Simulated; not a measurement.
# Eu2Au4F, PBE: a self-consistent calculation at fixed positions

Program: an electronic-structure code (development build), plane waves with its own PAW datasets. The cell is a crystal's, with a point defect. It was generated, and needn't be a real material.

## Input

Lengths are in Å, energies in eV and positions fractional. Keys for the starting density, mixing and convergence are left out.

```yaml
crystal:
  lattice:
    - [-0.077492, 4.126499, 4.101457]
    - [4.270094, -0.077119, 4.101084]
    - [4.258151, 4.114182, -0.065175]
  atoms:
    - { symbol: Eu, position: [0.048086, 0.995677, 0.980604] }
    - { symbol: Eu, position: [0.282326, 0.234999, 0.235261] }
    - { symbol: Au, position: [0.587952, 0.683542, 0.625463] }
    - { symbol: Au, position: [0.09977, 0.637715, 0.639569] }
    - { symbol: Au, position: [0.581626, 0.614615, 0.152094] }
    - { symbol: Au, position: [0.610493, 0.138569, 0.650626] }
    - { symbol: F, position: [0.99352, 0.996437, 0.637276] }
kpoints:
  mp_grid: { grid: [4, 4, 4], shift: [0.0, 0.5, 0.0] }
magnetization:
  spin_polarized: false
scf:
  occupations: { method: fermi_dirac }
  lower_state_search: "off"
hamiltonian:
  pseudopotentials: { kind: paw }
  xc: pbe
basis:
  ecutwfc: 420
```

## Result

- Free energy: -70925.7970 eV per cell, -10132.2567 eV per atom (its zero depends on the PAW datasets)
- Energy extrapolated to zero smearing: -70924.9039 eV per cell
- Valence electrons: 117
- k-points at the start of the run: 32
- Spin: not polarised

Electrons near each atom are the smooth valence density's integral over a sphere (radii in Å: Eu 1.40, Au 1.40, F 0.96). The spheres may overlap, only waves up to 11 Å⁻¹ are summed, and the values aren't ionic charges.

| Atom | Electrons |
|---|---|
| Eu 1 | 14.78 |
| Eu 2 | 14.73 |
| Au 3 | 17.80 |
| Au 4 | 18.03 |
| Au 5 | 17.78 |
| Au 6 | 17.99 |
| F 7 | 6.94 |

Long-wave Fourier components of the smooth valence density, as its integral over the cell times exp(-iG·r), in electrons:

| h k l | d, Å | Re | Im |
|---|---|---|---|
| 0 1 0 | 4.880 | 2.39 | 12.0 |
| 1 0 0 | 4.878 | -10.3 | 0.10 |
| 0 0 1 | 4.862 | -10.9 | 16.3 |
| 1 1 1 | 4.761 | -11.4 | -7.88 |
| 0 1 1 | 4.302 | -6.62 | 4.77 |
| 1 0 1 | 4.158 | -4.28 | 3.91 |
| 1 1 0 | 4.133 | 7.14 | -0.76 |
| 1 -1 0 | 3.022 | 21.9 | -1.67 |
| 1 0 -1 | 3.004 | 15.4 | -13.2 |
| 1 1 2 | 2.958 | 17.9 | -8.00 |
| 1 2 1 | 2.957 | 16.6 | 13.4 |
| 0 1 -1 | 2.955 | 15.1 | -12.5 |
| 2 1 1 | 2.908 | 12.8 | -1.10 |
| 1 -1 -1 | 2.599 | 18.6 | 17.9 |

This state isn't known to be the ground state.
